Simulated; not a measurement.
# Tm2Si2Al, PBE with spin-orbit coupling: a self-consistent calculation at fixed positions

Program: an electronic-structure code (development build), plane waves with its own PAW datasets. The cell is strained, with displaced atoms. It was generated, and needn't be a real material.

## Input

Lengths are in Å, energies in eV and positions fractional. Keys for the starting density, mixing and convergence are left out.

```yaml
crystal:
  lattice:
    - [-0.038579, 0.035153, 3.896535]
    - [4.073698, -2.796178, 1.882025]
    - [4.169725, 2.880832, -1.96389]
  atoms:
    - { symbol: Tm, position: [0.514152, 0.717807, 0.706145], spin: 2, spin_axis: [-0.0099, 0.00902, 0.99991] }
    - { symbol: Tm, position: [0.512898, 0.317873, 0.285363], spin: 2, spin_axis: [-0.0099, 0.00902, 0.99991] }
    - { symbol: Si, position: [0.776608, 0.696775, 0.300681] }
    - { symbol: Si, position: [0.204094, 0.267704, 0.728475] }
    - { symbol: Al, position: [0.974795, 0.010474, 0.992428] }
kpoints:
  mp_grid: { grid: [6, 4, 4], shift: [0.5, 0.0, 0.0] }
magnetization:
  noncollinear: true
  spin_orbit: true
scf:
  occupations: { method: fermi_dirac }
hamiltonian:
  pseudopotentials: { kind: paw_fr }
  xc: pbe
basis:
  ecutwfc: 420
```

## Result

- Free energy: -27664.8865 eV per cell, -5532.9773 eV per atom (its zero depends on the PAW datasets)
- Energy extrapolated to zero smearing: -27664.6674 eV per cell
- Valence electrons: 57
- k-points at the start of the run: 96
- Spin: spinor wavefunctions
- Total spin moment of the cell: about (0.1, -1.0, 2.0) μB

Electrons near each atom are the smooth valence density's integral over a sphere (radii in Å: Tm 1.40, Si 1.40, Al 1.40). The spheres may overlap, only waves up to 11 Å⁻¹ are summed, and the values aren't ionic charges. The spin moments are the program's own, under a smooth weight round each atom that overlaps its neighbours', so an atom can show some of a neighbour's spin and they needn't add up to the total.

| Atom | Electrons | Spin moment (x, y, z), μB |
|---|---|---|
| Tm 1 | 20.97 | -0.05, -0.51, 0.97 |
| Tm 2 | 21.01 | 0.10, -0.47, 0.99 |
| Si 3 | 3.64 | 0.00, 0.00, 0.01 |
| Si 4 | 3.66 | 0.00, 0.00, 0.00 |
| Al 5 | 2.33 | 0.00, 0.00, 0.00 |

Long-wave Fourier components of the smooth valence density, as its integral over the cell times exp(-iG·r), in electrons:

| h k l | d, Å | Re | Im |
|---|---|---|---|
| 0 0 1 | 4.740 | -8.99 | -0.08 |
| 0 1 0 | 4.649 | -11.3 | 1.10 |
| 0 1 1 | 4.120 | -25.4 | 2.74 |
| 1 0 -1 | 3.550 | 6.17 | -1.41 |
| 1 1 0 | 3.495 | 7.94 | -2.58 |
| 1 0 0 | 3.246 | -31.4 | 2.97 |
| 1 1 -1 | 3.191 | -30.4 | 7.44 |
| 0 1 -1 | 2.855 | 28.8 | -4.69 |
| 1 0 -2 | 2.558 | 25.0 | -3.30 |
| 1 -1 -1 | 2.556 | 24.3 | 0.09 |
| 1 1 1 | 2.543 | 24.0 | -3.97 |
| 0 1 2 | 2.496 | 20.0 | -1.15 |
| 1 2 0 | 2.490 | 21.8 | -6.70 |
| 0 2 1 | 2.456 | 20.6 | -4.19 |

This state isn't known to be the ground state. An open f shell has many self-consistent states, and a run often ends in a higher one.
